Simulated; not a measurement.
# BaF6Cr, PBE +U: a self-consistent calculation at fixed positions

Program: an electronic-structure code (development build), plane waves with its own PAW datasets. The cell is strained, with displaced atoms. It was generated, and needn't be a real material.

## Input

Lengths are in Å, energies in eV and positions fractional. Keys for the starting density, mixing and convergence are left out.

```yaml
crystal:
  lattice:
    - [3.566631, 2.071499, 2.51464]
    - [-3.639687, 2.259821, 2.4597]
    - [0.126564, -4.315452, 2.47306]
  atoms:
    - { symbol: Ba, position: [0.535469, 0.507975, 0.530203] }
    - { symbol: F, position: [0.244025, 0.875916, 0.265595] }
    - { symbol: F, position: [0.246003, 0.260246, 0.898063] }
    - { symbol: F, position: [0.905672, 0.255956, 0.251039] }
    - { symbol: F, position: [0.731771, 0.044422, 0.760089] }
    - { symbol: F, position: [0.078824, 0.723578, 0.739102] }
    - { symbol: F, position: [0.734574, 0.717671, 0.08589] }
    - { symbol: Cr, position: [0.986683, 0.999051, 0.990519] }
kpoints:
  mp_grid: { grid: [4, 4, 4], shift: [0.0, 0.5, 0.5] }
magnetization:
  spin_polarized: true
scf:
  occupations: { method: fermi_dirac, width: 0.0286 }
hamiltonian:
  pseudopotentials: { kind: paw }
  xc: pbe
  hubbard: { projectors: atomic, sites: [{ species: Cr, l: d, u_eff: 3.67 }] }
basis:
  ecutwfc: 420
```

## Result

- Free energy: -14181.1750 eV per cell, -1772.6469 eV per atom (its zero depends on the PAW datasets)
- Energy extrapolated to zero smearing: -14181.1750 eV per cell
- Valence electrons: 66
- k-points at the start of the run: 32
- Spin: collinear
- Total spin moment of the cell: about 2.0 μB

Electrons near each atom are the smooth valence density's integral over a sphere (radii in Å: Ba 1.40, F 0.96, Cr 1.40). The spheres may overlap, only waves up to 11 Å⁻¹ are summed, and the values aren't ionic charges. The spin moments are the program's own, from other spheres that don't overlap.

| Atom | Electrons | Spin moment, μB |
|---|---|---|
| Ba 1 | 7.30 | 0.00 |
| F 2 | 6.68 | -0.02 |
| F 3 | 6.71 | 0.02 |
| F 4 | 6.75 | -0.01 |
| F 5 | 6.81 | 0.01 |
| F 6 | 6.74 | -0.01 |
| F 7 | 6.71 | 0.00 |
| Cr 8 | 15.59 | 1.51 |

Eigenvalues of the Hubbard occupation matrices (spin up; spin down):

- Cr 8 3d: 0.44 0.50 0.54 0.97 0.98; 0.24 0.26 0.32 0.45 0.48

Long-wave Fourier components of the smooth valence density, as its integral over the cell times exp(-iG·r), in electrons:

| h k l | d, Å | Re | Im |
|---|---|---|---|
| 0 0 1 | 4.874 | 15.3 | 2.31 |
| 0 1 0 | 4.842 | 12.9 | 3.04 |
| 1 0 0 | 4.782 | 15.3 | 2.67 |
| 0 1 -1 | 3.789 | 13.1 | -1.59 |
| 1 0 -1 | 3.621 | 12.8 | 1.75 |
| 1 -1 0 | 3.599 | 12.9 | 1.05 |
| 1 0 1 | 3.238 | 13.1 | 0.98 |
| 1 1 0 | 3.235 | 11.9 | 0.55 |
| 0 1 1 | 3.165 | 12.3 | 0.15 |
| 1 1 -1 | 2.974 | 16.0 | 4.50 |
| 1 -1 1 | 2.965 | 14.4 | 5.33 |
| 1 -1 -1 | 2.831 | 15.8 | -0.92 |
| 1 1 1 | 2.482 | -20.2 | -2.78 |
| 0 0 2 | 2.437 | -5.53 | 1.46 |

This state isn't known to be the ground state.
